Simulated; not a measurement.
# La2RuGaO6, a composed functional: a self-consistent calculation at fixed positions

Program: an electronic-structure code (development build), plane waves with its own PAW datasets. The cell is a crystal's, with a point defect. It was generated, and needn't be a real material.

## Input

Lengths are in Å, energies in eV and positions fractional. Keys for the starting density, mixing and convergence are left out.

```yaml
crystal:
  lattice:
    - [2.67343, 1.568703, 4.360793]
    - [-2.801163, 1.526808, 4.453847]
    - [-0.100148, -3.348312, 4.496717]
  atoms:
    - { symbol: La, position: [0.237937, 0.220399, 0.242661] }
    - { symbol: La, position: [0.75702, 0.742186, 0.737058] }
    - { symbol: Ru, position: [0.012349, 0.965711, 0.99273] }
    - { symbol: Ga, position: [0.510123, 0.49592, 0.510156] }
    - { symbol: O, position: [0.770672, 0.747239, 0.229659] }
    - { symbol: O, position: [0.246242, 0.7494, 0.741927] }
    - { symbol: O, position: [0.704713, 0.253937, 0.787347] }
    - { symbol: O, position: [0.229162, 0.268812, 0.753514] }
    - { symbol: O, position: [0.741598, 0.223172, 0.240357] }
    - { symbol: O, position: [0.255718, 0.768274, 0.240544] }
kpoints:
  mp_grid: { grid: [4, 4, 4], shift: [0.5, 0.0, 0.0] }
magnetization:
  spin_polarized: false
scf:
  occupations: { method: fermi_dirac }
  lower_state_search: "off"
hamiltonian:
  pseudopotentials: { kind: paw }
  xc: { exchange: r2scan, correlation: pbesol }
basis:
  ecutwfc: 500
```

## Result

- Free energy: -25672.2620 eV per cell, -2567.2262 eV per atom (its zero depends on the PAW datasets)
- Energy extrapolated to zero smearing: -25672.1761 eV per cell
- Valence electrons: 87
- k-points at the start of the run: 32
- Spin: not polarised

Electrons near each atom are the smooth valence density's integral over a sphere (radii in Å: La 1.40, Ru 1.40, Ga 1.40, O 0.95). The spheres may overlap, only waves up to 11 Å⁻¹ are summed, and the values aren't ionic charges.

| Atom | Electrons |
|---|---|
| La 1 | 8.12 |
| La 2 | 8.09 |
| Ru 3 | 16.51 |
| Ga 4 | 13.05 |
| O 5 | 5.89 |
| O 6 | 5.87 |
| O 7 | 5.83 |
| O 8 | 5.78 |
| O 9 | 5.75 |
| O 10 | 5.83 |

Long-wave Fourier components of the smooth valence density, as its integral over the cell times exp(-iG·r), in electrons:

| h k l | d, Å | Re | Im |
|---|---|---|---|
| 0 0 1 | 4.648 | 4.09 | 1.15 |
| 0 1 0 | 4.487 | 3.03 | 2.47 |
| 1 0 0 | 4.452 | 2.06 | -0.53 |
| 1 1 1 | 4.433 | 0.49 | 3.18 |
| 0 1 1 | 3.986 | 20.2 | -2.57 |
| 1 1 0 | 3.873 | 20.3 | 2.03 |
| 1 0 1 | 3.843 | 20.4 | -1.40 |
| 1 0 -1 | 2.820 | 15.6 | 0.87 |
| 1 1 2 | 2.798 | 15.7 | 1.96 |
| 0 1 -1 | 2.785 | 15.8 | 3.68 |
| 1 2 1 | 2.738 | 14.7 | 2.14 |
| 1 -1 0 | 2.736 | 15.1 | -4.84 |
| 2 1 1 | 2.675 | 14.7 | 1.88 |
| 0 1 2 | 2.434 | 2.09 | 2.65 |

This state isn't known to be the ground state.
